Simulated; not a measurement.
# O6Cr2, r2SCAN with spin-orbit coupling: a self-consistent calculation at fixed positions

Program: an electronic-structure code (development build), plane waves with its own PAW datasets. The cell is strained, with displaced atoms. It was generated, and needn't be a real material.

## Input

Lengths are in Å, energies in eV and positions fractional. Keys for the starting density, mixing and convergence are left out.

```yaml
crystal:
  lattice:
    - [2.38611646, 4.2726346, -0.00128754]
    - [2.39515652, -4.27769395, -0.00344176]
    - [0.00567141, -0.0014458, -5.77235305]
  atoms:
    - { symbol: O, position: [0.13710842, 0.47136989, 0.74454239] }
    - { symbol: O, position: [0.46010447, 0.15623836, 0.25291447] }
    - { symbol: Cr, position: [0.91433143, 0.11261445, 0.74950949], spin: 3, spin_axis: [0.00098, -0.00025, -1.0] }
    - { symbol: Cr, position: [0.11895936, 0.90917243, 0.24222708], spin: 3, spin_axis: [0.00098, -0.00025, -1.0] }
    - { symbol: O, position: [0.86979366, 0.88277283, 0.00063983] }
    - { symbol: O, position: [0.88220571, 0.89098452, 0.50077914] }
    - { symbol: O, position: [0.65136098, 0.1989238, 0.73852427] }
    - { symbol: O, position: [0.19699213, 0.63763879, 0.24329997] }
kpoints:
  mp_grid: { grid: [4, 4, 3], shift: [0.0, 0.5, 0.5] }
magnetization:
  noncollinear: true
  spin_orbit: true
scf:
  occupations: { method: fermi_dirac }
hamiltonian:
  pseudopotentials: { kind: paw_fr }
  xc: r2scan
basis:
  ecutwfc: 500
```

## Result

- Free energy: -10169.5713 eV per cell, -1271.1964 eV per atom (its zero depends on the PAW datasets)
- Energy extrapolated to zero smearing: -10169.5711 eV per cell
- Valence electrons: 64
- k-points at the start of the run: 48
- Spin: spinor wavefunctions, with every site's spin moment under 0.01 μB

Electrons near each atom are the smooth valence density's integral over a sphere (radii in Å: O 0.95, Cr 1.40). The spheres may overlap, only waves up to 11 Å⁻¹ are summed, and the values aren't ionic charges.

| Atom | Electrons |
|---|---|
| O 1 | 5.81 |
| O 2 | 5.89 |
| Cr 3 | 16.96 |
| Cr 4 | 16.79 |
| O 5 | 5.72 |
| O 6 | 5.70 |
| O 7 | 5.73 |
| O 8 | 5.70 |

Long-wave Fourier components of the smooth valence density, as the integral over the cell of the density times exp(-iG·r), in electrons:

| h k l | d, Å | Re | Im |
|---|---|---|---|
| 0 0 1 | 5.772 | 0.07 | 0.05 |
| 1 -1 0 | 4.275 | 2.46 | 0.50 |
| 0 1 0 | 4.177 | 21.2 | -0.52 |
| 1 0 0 | 4.169 | 21.6 | -0.33 |
| 1 -1 -1 | 3.436 | 24.7 | -0.02 |
| 1 -1 1 | 3.435 | -24.0 | -0.50 |
| 0 1 1 | 3.387 | 16.7 | -2.50 |
| 1 0 1 | 3.382 | -17.3 | 4.21 |
| 0 1 -1 | 3.381 | -16.6 | 4.58 |
| 1 0 -1 | 3.377 | 17.9 | -4.98 |
| 0 0 2 | 2.886 | -26.2 | -2.14 |
| 1 -2 0 | 2.450 | 7.22 | -13.2 |
| 2 -1 0 | 2.446 | 4.11 | 15.1 |
| 1 -1 -2 | 2.393 | 13.6 | 0.06 |

This state isn't known to be the ground state.
